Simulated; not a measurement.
# Cd10Ga4, RPBE: a self-consistent calculation at fixed positions

Program: an electronic-structure code (development build), plane waves with its own PAW datasets. The cell is a known structure type with other elements put in, at an estimated volume. It was generated, and needn't be a real material.

## Input

Lengths are in Å, energies in eV and positions fractional. Keys for the starting density, mixing and convergence are left out.

```yaml
crystal:
  lattice:
    - [0.0, 0.0, 6.734233]
    - [7.667182, -3.92476, 3.367117]
    - [7.667182, 3.92476, -3.367117]
  atoms:
    - { symbol: Cd, position: [0.25, 0.26, 0.26] }
    - { symbol: Cd, position: [0.25, 0.74, 0.74] }
    - { symbol: Cd, position: [0.75, 0.74, 0.74] }
    - { symbol: Cd, position: [0.75, 0.26, 0.26] }
    - { symbol: Cd, position: [0.25, 0.5, 0.5] }
    - { symbol: Cd, position: [0.75, 0.5, 0.5] }
    - { symbol: Ga, position: [0.755, 0.367, 0.877] }
    - { symbol: Ga, position: [0.245, 0.633, 0.123] }
    - { symbol: Ga, position: [0.745, 0.877, 0.367] }
    - { symbol: Ga, position: [0.255, 0.123, 0.633] }
    - { symbol: Cd, position: [0.155, 0.922, 0.232] }
    - { symbol: Cd, position: [0.845, 0.078, 0.768] }
    - { symbol: Cd, position: [0.345, 0.232, 0.922] }
    - { symbol: Cd, position: [0.655, 0.768, 0.078] }
kpoints:
  mp_grid: { grid: [4, 3, 3], shift: [0.5, 0.5, 0.5] }
magnetization:
  spin_polarized: false
scf:
  occupations: { method: gaussian, width: 0.2836 }
  lower_state_search: "off"
hamiltonian:
  pseudopotentials: { kind: paw }
  xc: rpbe
basis:
  ecutwfc: 420
```

## Result

- Free energy: -97779.8230 eV per cell, -6984.2731 eV per atom (its zero depends on the PAW datasets)
- Energy extrapolated to zero smearing: -97779.7006 eV per cell
- Valence electrons: 252
- k-points at the start of the run: 12
- Spin: not polarised

Electrons near each atom are the smooth valence density's integral over a sphere (radii in Å: Cd 1.40, Ga 1.40). The spheres may overlap, only waves up to 11 Å⁻¹ are summed, and the values aren't ionic charges.

| Atom | Electrons |
|---|---|
| Cd 1 | 18.57 |
| Cd 2 | 18.57 |
| Cd 3 | 18.57 |
| Cd 4 | 18.57 |
| Cd 5 | 18.59 |
| Cd 6 | 18.59 |
| Ga 7 | 11.63 |
| Ga 8 | 11.63 |
| Ga 9 | 11.63 |
| Ga 10 | 11.63 |
| Cd 11 | 18.57 |
| Cd 12 | 18.57 |
| Cd 13 | 18.57 |
| Cd 14 | 18.57 |

Long-wave Fourier components of the smooth valence density, as its integral over the cell times exp(-iG·r), in electrons:

| h k l | d, Å | Re | Im |
|---|---|---|---|
| 0 1 1 | 7.667 | 7.43 | 0.00 |
| 0 0 1 | 6.987 | -3.70 | 0.00 |
| 0 1 0 | 6.987 | -3.70 | 0.00 |
| 0 1 2 | 4.283 | -16.7 | 0.00 |
| 0 2 1 | 4.283 | -16.7 | 0.00 |
| 1 0 -2 | 4.253 | -1.72 | 0.00 |
| 1 1 1 | 4.253 | -1.72 | 0.00 |
| 1 2 0 | 4.253 | 1.72 | 0.00 |
| 1 -1 -1 | 4.253 | 1.72 | 0.00 |
| 0 1 -1 | 3.925 | 29.7 | 0.00 |
| 0 2 2 | 3.834 | 28.2 | 0.00 |
| 0 0 2 | 3.494 | -42.8 | 0.00 |
| 0 2 0 | 3.494 | -42.8 | 0.00 |
| 2 1 -1 | 3.367 | 9.49 | 0.00 |

This state isn't known to be the ground state.
